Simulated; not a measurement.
# S4Cs2Fe2, r2SCAN +U with spin-orbit coupling: a self-consistent calculation at fixed positions

Program: an electronic-structure code (development build), plane waves with its own PAW datasets. The cell is strained, with displaced atoms. It was generated, and needn't be a real material.

## Input

Lengths are in Å, energies in eV and positions fractional. Keys for the starting density, mixing and convergence are left out.

```yaml
crystal:
  lattice:
    - [-0.001002, -0.10881, 5.286496]
    - [7.044722, 0.089699, -0.001318]
    - [3.597842, 6.044464, -2.763558]
  atoms:
    - { symbol: S, position: [0.971403, 0.248091, 0.990479] }
    - { symbol: S, position: [0.988555, 0.765356, 0.998984] }
    - { symbol: Cs, position: [0.3607, 0.689888, 0.674336] }
    - { symbol: Cs, position: [0.660541, 0.340022, 0.337995] }
    - { symbol: Fe, position: [0.230428, 0.97942, 0.993253], spin: 4, spin_axis: [0.47606, 0.79979, -0.36567] }
    - { symbol: Fe, position: [0.752729, 0.030235, 0.99529], spin: -4, spin_axis: [0.47606, 0.79979, -0.36567] }
    - { symbol: S, position: [0.648007, 0.870312, 0.275465] }
    - { symbol: S, position: [0.359517, 0.142318, 0.689074] }
kpoints:
  mp_grid: { grid: [4, 3, 3], shift: [0.0, 0.5, 0.0] }
magnetization:
  noncollinear: true
  spin_orbit: true
scf:
  occupations: { method: gaussian, width: 0.0989 }
hamiltonian:
  pseudopotentials: { kind: paw_fr }
  xc: r2scan
  hubbard:
    projectors: all-electron-ortho-atomic
    sites: [{ species: Fe, l: d, u_eff: 2.4 }]
basis:
  ecutwfc: 500
```

## Result

- Free energy: -23942.0964 eV per cell, -2992.7621 eV per atom (its zero depends on the PAW datasets)
- Energy extrapolated to zero smearing: -23942.0964 eV per cell
- Valence electrons: 74
- k-points at the start of the run: 36
- Spin: spinor wavefunctions
- Total spin moment of the cell: about (0.0, 0.0, 0.0) μB

Electrons near each atom are the smooth valence density's integral over a sphere (radii in Å: S 1.32, Cs 1.40, Fe 1.40). The spheres may overlap, only waves up to 11 Å⁻¹ are summed, and the values aren't ionic charges. The spin moments are the program's own, under a smooth weight round each atom that overlaps its neighbours', so an atom can show some of a neighbour's spin and they needn't add up to the total.

| Atom | Electrons | Spin moment (x, y, z), μB |
|---|---|---|
| S 1 | 5.73 | -0.11, -0.18, 0.08 |
| S 2 | 5.67 | 0.08, 0.13, -0.06 |
| Cs 3 | 6.69 | 0.00, 0.00, 0.00 |
| Cs 4 | 6.69 | 0.00, 0.00, 0.00 |
| Fe 5 | 16.05 | 1.55, 2.61, -1.19 |
| Fe 6 | 16.47 | -1.49, -2.50, 1.15 |
| S 7 | 5.53 | -0.01, -0.01, 0.00 |
| S 8 | 5.44 | -0.03, -0.05, 0.02 |

Eigenvalues of the Hubbard occupation matrices (spin and orbital together):

- Fe 5 3d: 0.13 0.19 0.34 0.39 0.41 0.97 0.97 0.98 0.99 0.99
- Fe 6 3d: 0.16 0.20 0.38 0.40 0.42 0.95 0.96 0.98 0.98 0.99

Long-wave Fourier components of the smooth valence density, as the integral over the cell of the density times exp(-iG·r), in electrons:

| h k l | d, Å | Re | Im |
|---|---|---|---|
| 0 1 1 | 6.127 | 27.6 | 1.54 |
| 0 1 0 | 5.992 | 29.6 | -0.62 |
| 0 0 1 | 5.940 | 29.5 | 1.32 |
| 1 0 -1 | 4.902 | 0.69 | 1.76 |
| 1 0 0 | 4.756 | -1.32 | 1.76 |
| 1 1 0 | 4.227 | 8.39 | -0.82 |
| 1 -1 -1 | 4.226 | -0.54 | 1.35 |
| 1 -1 -2 | 3.524 | -4.00 | -0.87 |
| 0 2 1 | 3.522 | 30.7 | -1.76 |
| 0 1 2 | 3.490 | 26.1 | -1.48 |
| 1 1 -1 | 3.473 | 2.67 | 0.30 |
| 1 1 1 | 3.416 | 6.06 | 1.08 |
| 0 1 -1 | 3.415 | 25.7 | -1.11 |
| 1 -1 0 | 3.368 | -4.27 | -0.22 |

This state isn't known to be the ground state.
